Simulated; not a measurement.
# HoNi5, PBE +U: a self-consistent calculation at fixed positions

Program: an electronic-structure code (development build), plane waves with its own PAW datasets. The cell matches entry 1537728 of the Crystallography Open Database, at 1.008 times its volume per atom.

## Input

Lengths are in Å, energies in eV and positions fractional. Keys for the starting density, mixing and convergence are left out.

```yaml
crystal:
  lattice:
    - [4.8796155, 0.0, 0.0]
    - [-2.43980775, 4.22587536, 0.0]
    - [0.0, 0.0, 3.97628007]
  atoms:
    - { symbol: Ho, position: [0.0, 0.0, 0.0], spin: 4.0 }
    - { symbol: Ni, position: [0.3333, 0.6667, 0.0], spin: -2.0 }
    - { symbol: Ni, position: [0.6666, 0.3333, 0.0], spin: 2.0 }
    - { symbol: Ni, position: [0.5, 0.0, 0.5], spin: -2.0 }
    - { symbol: Ni, position: [0.5, 0.5, 0.5], spin: 2.0 }
    - { symbol: Ni, position: [0.0, 0.5, 0.5], spin: -2.0 }
kpoints:
  mp_grid: { grid: [4, 4, 5], shift: [0.0, 0.0, 0.5] }
magnetization:
  spin_polarized: true
scf:
  occupations: { method: fermi_dirac, width: 0.0147 }
hamiltonian:
  pseudopotentials: { kind: paw }
  xc: pbe
  hubbard:
    projectors: all-electron-ortho-atomic
    sites:
      - { species: Ho, l: f, u_eff: 4.9 }
      - { species: Ni, l: d, u_eff: 5.43 }
basis:
  ecutwfc: 420
```

## Result

- Free energy: -40507.4971 eV per cell, -6751.2495 eV per atom (its zero depends on the PAW datasets)
- Energy extrapolated to zero smearing: -40507.4966 eV per cell
- Valence electrons: 111
- k-points at the start of the run: 42 (the crystal's symmetry wasn't imposed)
- Spin: collinear
- Total spin moment of the cell: about 3.1 μB

Electrons near each atom are the smooth valence density's integral over a sphere (radii in Å: Ho 1.40, Ni 1.38). The spheres may overlap, only waves up to 11 Å⁻¹ are summed, and the values aren't ionic charges. The spin moments are the program's own, from other spheres that don't overlap.

| Atom | Electrons | Spin moment, μB |
|---|---|---|
| Ho 1 | 18.78 | 4.03 |
| Ni 2 | 18.03 | -0.06 |
| Ni 3 | 18.03 | -0.06 |
| Ni 4 | 17.87 | -0.89 |
| Ni 5 | 17.86 | 0.89 |
| Ni 6 | 17.87 | -0.91 |

Long-wave Fourier components of the smooth valence density, as its integral over the cell times exp(-iG·r), in electrons:

| h k l | d, Å | Re | Im |
|---|---|---|---|
| 0 1 0 | 4.226 | -14.9 | 0.00 |
| 1 0 0 | 4.226 | -14.9 | 0.00 |
| 1 -1 0 | 4.226 | -14.9 | 0.00 |
| 0 0 1 | 3.976 | 0.82 | 0.00 |
| 0 1 1 | 2.896 | 13.0 | 0.00 |
| 0 1 -1 | 2.896 | 12.9 | 0.00 |
| 1 0 1 | 2.896 | 12.9 | 0.00 |
| 1 0 -1 | 2.896 | 12.9 | 0.00 |
| 1 -1 1 | 2.896 | 12.9 | 0.00 |
| 1 -1 -1 | 2.896 | 13.0 | 0.00 |
| 1 1 0 | 2.440 | 23.5 | 0.01 |
| 1 -2 0 | 2.440 | 23.5 | 0.01 |
| 2 -1 0 | 2.440 | 23.6 | 0.02 |
| 0 2 0 | 2.113 | 31.6 | 0.00 |

This state isn't known to be the ground state. An open f shell has many self-consistent states, and a run often ends in a higher one.
